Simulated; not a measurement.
# Ba2Sn2Cu4Se8, PBE: a self-consistent calculation at fixed positions

Program: an electronic-structure code (development build), plane waves with its own PAW datasets. The cell is a slab in vacuum. It was generated, and needn't be a real material.

## Input

Lengths are in Å, energies in eV and positions fractional. Keys for the starting density, mixing and convergence are left out.

```yaml
crystal:
  lattice:
    - [6.847713, 0.0, 0.0]
    - [0.310639, -11.362506, 0.0]
    - [0.0, 0.0, 14.529865]
  atoms:
    - { symbol: Ba, position: [0.437786, 0.998157, 0.174676] }
    - { symbol: Ba, position: [0.446125, 0.500836, 0.170883] }
    - { symbol: Sn, position: [0.988655, 0.253612, 0.042914] }
    - { symbol: Sn, position: [0.945387, 0.742093, 0.344142] }
    - { symbol: Cu, position: [0.043667, 0.138576, 0.311819] }
    - { symbol: Cu, position: [0.894253, 0.866238, 0.073101] }
    - { symbol: Cu, position: [0.028489, 0.382626, 0.316072] }
    - { symbol: Cu, position: [0.922892, 0.623312, 0.076091] }
    - { symbol: Se, position: [0.922953, 0.087354, 0.160965] }
    - { symbol: Se, position: [0.192707, 0.934195, 0.368733] }
    - { symbol: Se, position: [0.904744, 0.425688, 0.14954] }
    - { symbol: Se, position: [0.173563, 0.574445, 0.360009] }
    - { symbol: Se, position: [0.378041, 0.231961, 0.05188] }
    - { symbol: Se, position: [0.225559, 0.743857, 0.091393] }
    - { symbol: Se, position: [0.397092, 0.26139, 0.2905] }
    - { symbol: Se, position: [0.688847, 0.750345, 0.202784] }
kpoints:
  mp_grid: { grid: [3, 2, 1], shift: [0.5, 0.5, 0.0] }
magnetization:
  spin_polarized: false
scf:
  occupations: { method: fermi_dirac }
  lower_state_search: "off"
hamiltonian:
  pseudopotentials: { kind: paw }
  xc: pbe
basis:
  ecutwfc: 420
```

## Result

- Free energy: -94205.1100 eV per cell, -5887.8194 eV per atom (its zero depends on the PAW datasets)
- Energy extrapolated to zero smearing: -94204.9256 eV per cell
- Valence electrons: 252
- k-points at the start of the run: 3
- Spin: not polarised

Electrons near each atom are the smooth valence density's integral over a sphere (radii in Å: Ba 1.40, Sn 1.40, Cu 1.40, Se 1.40). The spheres may overlap, only waves up to 11 Å⁻¹ are summed, and the values aren't ionic charges.

| Atom | Electrons |
|---|---|
| Ba 1 | 7.33 |
| Ba 2 | 7.33 |
| Sn 3 | 12.21 |
| Sn 4 | 12.12 |
| Cu 5 | 18.16 |
| Cu 6 | 18.06 |
| Cu 7 | 18.13 |
| Cu 8 | 18.20 |
| Se 9 | 14.99 |
| Se 10 | 14.81 |
| Se 11 | 15.06 |
| Se 12 | 15.00 |
| Se 13 | 14.87 |
| Se 14 | 14.89 |
| Se 15 | 14.74 |
| Se 16 | 14.91 |

Long-wave Fourier components of the smooth valence density, as its integral over the cell times exp(-iG·r), in electrons:

| h k l | d, Å | Re | Im |
|---|---|---|---|
| 0 0 1 | 14.530 | 58.6 | -176 |
| 0 1 0 | 11.363 | -3.74 | -1.50 |
| 0 1 1 | 8.951 | -4.44 | 7.78 |
| 0 1 -1 | 8.951 | 3.78 | 0.65 |
| 0 0 2 | 7.265 | -29.1 | -33.0 |
| 1 0 0 | 6.845 | 85.5 | -21.4 |
| 1 0 1 | 6.192 | -2.90 | -29.6 |
| 1 0 -1 | 6.192 | 25.3 | 82.9 |
| 0 1 2 | 6.121 | 18.3 | 16.4 |
| 0 1 -2 | 6.121 | -14.0 | 16.8 |
| 1 1 0 | 5.936 | -27.7 | 5.19 |
| 1 -1 0 | 5.794 | 15.8 | -9.84 |
| 0 2 0 | 5.681 | -35.6 | -4.89 |
| 1 1 1 | 5.495 | -15.1 | 28.6 |

This state isn't known to be the ground state.
